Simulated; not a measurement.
# NaOCN, a composed functional: a self-consistent calculation at fixed positions

Program: an electronic-structure code (development build), plane waves with its own PAW datasets. The cell is strained, with displaced atoms. It was generated, and needn't be a real material.

## Input

Lengths are in Å, energies in eV and positions fractional. Keys for the starting density, mixing and convergence are left out.

```yaml
crystal:
  lattice:
    - [1.22624, -3.330128, -0.004634]
    - [-0.009662, 1.859118, -3.039765]
    - [4.156711, 3.227634, -0.041995]
  atoms:
    - { symbol: Na, position: [0.487289, 0.465818, 0.506656] }
    - { symbol: O, position: [0.930858, 0.135246, 0.760221] }
    - { symbol: C, position: [0.027288, 0.000558, 0.990884] }
    - { symbol: "N", position: [0.083236, 0.91501, 0.226414] }
kpoints:
  mp_grid: { grid: [4, 4, 2], shift: [0, 0, 0] }
magnetization:
  spin_polarized: false
scf:
  occupations: { method: fermi_dirac }
hamiltonian:
  pseudopotentials: { kind: paw }
  xc:
    exchange: hjs_pbesol
    correlation: pbesol
    exx: { coeff: 0.274, omega: 0.188 }
basis:
  ecutwfc: 420
```

## Result

The hybrid ran on the mesh above. Its free energy and density were then corrected to a 6×6×4 mesh, by adding the change that a PBEsol run showed between the two meshes.

- Free energy: -2671.5064 eV per cell, -667.8766 eV per atom (its zero depends on the PAW datasets)
- Valence electrons: 24
- k-points at the start of the run: 20
- Spin: not polarised

Electrons near each atom are the smooth valence density's integral over a sphere (radii in Å: Na 1.40, O 0.95, C 1.06, N 1.02). The spheres may overlap, only waves up to 11 Å⁻¹ are summed, and the values aren't ionic charges.

| Atom | Electrons |
|---|---|
| Na 1 | 8.37 |
| O 2 | 6.14 |
| C 3 | 5.94 |
| N 4 | 5.44 |

Long-wave Fourier components of the smooth valence density, as its integral over the cell times exp(-iG·r), in electrons:

| h k l | d, Å | Re | Im |
|---|---|---|---|
| 0 0 1 | 4.902 | -3.79 | 1.39 |
| 1 0 0 | 3.047 | 2.60 | -0.77 |
| 0 1 0 | 3.036 | 1.59 | -3.04 |
| 1 -1 -1 | 2.987 | 3.04 | 0.43 |
| 0 1 1 | 2.868 | 14.0 | 1.27 |
| 1 -1 0 | 2.859 | 11.3 | 0.05 |
| 1 0 -1 | 2.817 | 12.5 | -0.82 |
| 0 0 2 | 2.451 | 1.10 | -0.86 |
| 1 0 1 | 2.407 | 5.20 | 0.98 |
| 0 1 -1 | 2.366 | 3.65 | 1.34 |
| 1 -1 -2 | 2.324 | 6.23 | -1.68 |
| 1 -1 1 | 2.152 | -9.28 | 0.51 |
| 0 1 2 | 2.143 | -7.70 | 0.40 |
| 1 0 -2 | 2.096 | -8.50 | -1.28 |

This state isn't known to be the ground state.
